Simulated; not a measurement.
# YbCuGa3, r2SCAN +U: a self-consistent calculation at fixed positions

Program: an electronic-structure code (development build), plane waves with its own PAW datasets. The cell is a known structure type with other elements put in, at an estimated volume. It was generated, and needn't be a real material.

## Input

Lengths are in Å, energies in eV and positions fractional. Keys for the starting density, mixing and convergence are left out.

```yaml
crystal:
  lattice:
    - [0.0, 4.08542804, 0.0]
    - [4.08542804, 0.0, 0.0]
    - [2.04271452, 2.04271452, -5.09028453]
  atoms:
    - { symbol: Yb, position: [0.1486, 0.1486, 0.7028] }
    - { symbol: Cu, position: [0.51808, 0.51808, 0.96384] }
    - { symbol: Ga, position: [0.89842, 0.39842, 0.20316] }
    - { symbol: Ga, position: [0.39842, 0.89842, 0.20316] }
    - { symbol: Ga, position: [0.7444, 0.7444, 0.5112] }
kpoints:
  mp_grid: { grid: [5, 5, 4], shift: [0.0, 0.0, 0.5] }
magnetization:
  spin_polarized: true
scf:
  occupations: { method: fermi_dirac }
hamiltonian:
  pseudopotentials: { kind: paw }
  xc: r2scan
  hubbard:
    projectors: all-electron-ortho-atomic
    sites:
      - { species: Cu, l: d, u_eff: 3.38 }
      - { species: Yb, l: f, u_eff: 7.45 }
basis:
  ecutwfc: 500
```

## Result

- Free energy: -31809.0450 eV per cell, -6361.8090 eV per atom (its zero depends on the PAW datasets)
- Energy extrapolated to zero smearing: -31809.0155 eV per cell
- Valence electrons: 82
- k-points at the start of the run: 30
- Spin: collinear, with every site's spin moment under 0.01 μB

Electrons near each atom are the smooth valence density's integral over a sphere (radii in Å: Yb 1.40, Cu 1.40, Ga 1.40). The spheres may overlap, only waves up to 11 Å⁻¹ are summed, and the values aren't ionic charges.

| Atom | Electrons |
|---|---|
| Yb 1 | 22.27 |
| Cu 2 | 18.97 |
| Ga 3 | 12.24 |
| Ga 4 | 12.24 |
| Ga 5 | 12.32 |

Long-wave Fourier components of the smooth valence density, as its integral over the cell times exp(-iG·r), in electrons:

| h k l | d, Å | Re | Im |
|---|---|---|---|
| 0 0 1 | 5.090 | 6.04 | 2.90 |
| 1 0 1 | 3.792 | -5.22 | 2.93 |
| 0 1 0 | 3.792 | -5.22 | -2.93 |
| 0 1 1 | 3.792 | -5.22 | 2.93 |
| 1 0 0 | 3.792 | -5.22 | -2.93 |
| 1 -1 0 | 2.889 | 21.6 | 0.00 |
| 1 1 1 | 2.889 | 21.6 | 0.00 |
| 0 1 2 | 2.610 | -26.2 | 8.85 |
| 0 1 -1 | 2.610 | -26.2 | -8.85 |
| 1 0 2 | 2.610 | -26.2 | 8.85 |
| 1 0 -1 | 2.610 | -26.2 | -8.85 |
| 0 0 2 | 2.545 | -5.78 | -12.7 |
| 1 -1 1 | 2.512 | -4.23 | 33.3 |
| 1 -1 -1 | 2.512 | -4.23 | -33.3 |

This state isn't known to be the ground state.
